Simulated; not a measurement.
# RbClO3, PBEsol: a self-consistent calculation at fixed positions

Program: an electronic-structure code (development build), plane waves with its own PAW datasets. The cell is a known structure type with other elements put in, at an estimated volume. It was generated, and needn't be a real material.

## Input

Lengths are in Å, energies in eV and positions fractional. Keys for the starting density, mixing and convergence are left out.

```yaml
crystal:
  lattice:
    - [3.200916, 1.84805, 2.741835]
    - [-3.200916, 1.84805, 2.741835]
    - [0.0, -3.696101, 2.741835]
  atoms:
    - { symbol: Rb, position: [0.0, 0.0, 0.0] }
    - { symbol: Cl, position: [0.4652, 0.4652, 0.4652] }
    - { symbol: O, position: [0.5216, 0.1505, 0.5216] }
    - { symbol: O, position: [0.5216, 0.5216, 0.1505] }
    - { symbol: O, position: [0.1505, 0.5216, 0.5216] }
kpoints:
  mp_grid: { grid: [4, 4, 4], shift: [0.5, 0.5, 0.5] }
magnetization:
  spin_polarized: false
scf:
  occupations: { method: fermi_dirac, width: 0.062 }
  lower_state_search: "off"
hamiltonian:
  pseudopotentials: { kind: paw }
  xc: pbesol
basis:
  ecutwfc: 420
```

## Result

- Free energy: -5956.5989 eV per cell, -1191.3198 eV per atom (its zero depends on the PAW datasets)
- Energy extrapolated to zero smearing: -5956.5989 eV per cell
- Valence electrons: 34
- k-points at the start of the run: 10
- Spin: not polarised

Electrons near each atom are the smooth valence density's integral over a sphere (radii in Å: Rb 1.40, Cl 1.28, O 0.95). The spheres may overlap, only waves up to 11 Å⁻¹ are summed, and the values aren't ionic charges.

| Atom | Electrons |
|---|---|
| Rb 1 | 7.43 |
| Cl 2 | 9.19 |
| O 3 | 5.88 |
| O 4 | 5.88 |
| O 5 | 5.88 |

Long-wave Fourier components of the smooth valence density, as its integral over the cell times exp(-iG·r), in electrons:

| h k l | d, Å | Re | Im |
|---|---|---|---|
| 0 1 0 | 4.597 | -6.02 | -3.89 |
| 0 0 1 | 4.597 | -6.02 | -3.89 |
| 1 0 0 | 4.597 | -6.02 | -3.89 |
| 0 1 1 | 3.303 | 8.02 | 8.43 |
| 1 0 1 | 3.303 | 8.02 | 8.43 |
| 1 1 0 | 3.303 | 8.02 | 8.43 |
| 0 1 -1 | 3.201 | 6.13 | 0.00 |
| 1 0 -1 | 3.201 | 6.13 | 0.00 |
| 1 -1 0 | 3.201 | 6.13 | 0.00 |
| 1 1 1 | 2.742 | 5.79 | -13.2 |
| 1 1 -1 | 2.627 | 8.80 | -4.50 |
| 1 -1 1 | 2.627 | 8.80 | -4.50 |
| 1 -1 -1 | 2.627 | 8.80 | 4.50 |
| 0 2 0 | 2.299 | 10.1 | -4.65 |

This state isn't known to be the ground state.
